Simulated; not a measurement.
# Cr8Ta4, PBE: a self-consistent calculation at fixed positions

Program: an electronic-structure code (development build), plane waves with its own PAW datasets. The cell is strained, with displaced atoms. It was generated, and needn't be a real material.

## Input

Lengths are in Å, energies in eV and positions fractional. Keys for the starting density, mixing and convergence are left out.

```yaml
crystal:
  lattice:
    - [4.726627, -0.057991, -0.026794]
    - [-2.413535, 4.288217, 0.012743]
    - [-0.04386, -0.001236, 7.894561]
  atoms:
    - { symbol: Cr, position: [0.841205, 0.661681, 0.24584] }
    - { symbol: Cr, position: [0.168241, 0.811407, 0.746949] }
    - { symbol: Cr, position: [0.348381, 0.176475, 0.250233] }
    - { symbol: Cr, position: [0.164479, 0.331668, 0.748899] }
    - { symbol: Cr, position: [0.840988, 0.181153, 0.2499] }
    - { symbol: Cr, position: [0.668496, 0.817472, 0.755101] }
    - { symbol: Ta, position: [0.341346, 0.666935, 0.067629] }
    - { symbol: Ta, position: [0.664782, 0.361486, 0.563554] }
    - { symbol: Ta, position: [0.323623, 0.663467, 0.436978] }
    - { symbol: Ta, position: [0.679017, 0.342424, 0.931714] }
    - { symbol: Cr, position: [0.979565, 0.981929, 0.008855] }
    - { symbol: Cr, position: [0.998083, 0.988627, 0.502559] }
kpoints:
  mp_grid: { grid: [5, 4, 3], shift: [0.0, 0.5, 0.0] }
magnetization:
  spin_polarized: false
scf:
  occupations: { method: fermi_dirac }
  lower_state_search: "off"
hamiltonian:
  pseudopotentials: { kind: paw }
  xc: pbe
basis:
  ecutwfc: 420
```

## Result

- Free energy: -66751.4608 eV per cell, -5562.6217 eV per atom (its zero depends on the PAW datasets)
- Energy extrapolated to zero smearing: -66751.2743 eV per cell
- Valence electrons: 164
- k-points at the start of the run: 30
- Spin: not polarised

Electrons near each atom are the smooth valence density's integral over a sphere (radii in Å: Cr 1.40, Ta 1.40). The spheres may overlap, only waves up to 11 Å⁻¹ are summed, and the values aren't ionic charges.

| Atom | Electrons |
|---|---|
| Cr 1 | 14.22 |
| Cr 2 | 14.15 |
| Cr 3 | 14.16 |
| Cr 4 | 14.11 |
| Cr 5 | 14.16 |
| Cr 6 | 14.22 |
| Ta 7 | 11.37 |
| Ta 8 | 11.39 |
| Ta 9 | 11.37 |
| Ta 10 | 11.35 |
| Cr 11 | 14.14 |
| Cr 12 | 14.10 |

Long-wave Fourier components of the smooth valence density, as its integral over the cell times exp(-iG·r), in electrons:

| h k l | d, Å | Re | Im |
|---|---|---|---|
| 0 0 1 | 7.894 | 0.12 | -0.45 |
| 0 1 0 | 4.258 | 9.70 | 3.39 |
| 1 -1 0 | 4.175 | 15.4 | -1.69 |
| 1 0 0 | 4.090 | 16.5 | 1.91 |
| 0 0 2 | 3.947 | -20.7 | -2.00 |
| 0 1 -1 | 3.749 | 10.4 | 1.91 |
| 0 1 1 | 3.747 | -8.69 | -1.06 |
| 1 -1 -1 | 3.705 | 7.62 | 0.82 |
| 1 -1 1 | 3.676 | -8.30 | 3.07 |
| 1 0 -1 | 3.647 | -7.34 | 2.91 |
| 1 0 1 | 3.617 | 6.77 | 2.56 |
| 0 1 -2 | 2.896 | 1.97 | 2.76 |
| 0 1 2 | 2.894 | 4.05 | 1.66 |
| 1 -1 -2 | 2.882 | 3.69 | 2.05 |

This state isn't known to be the ground state.
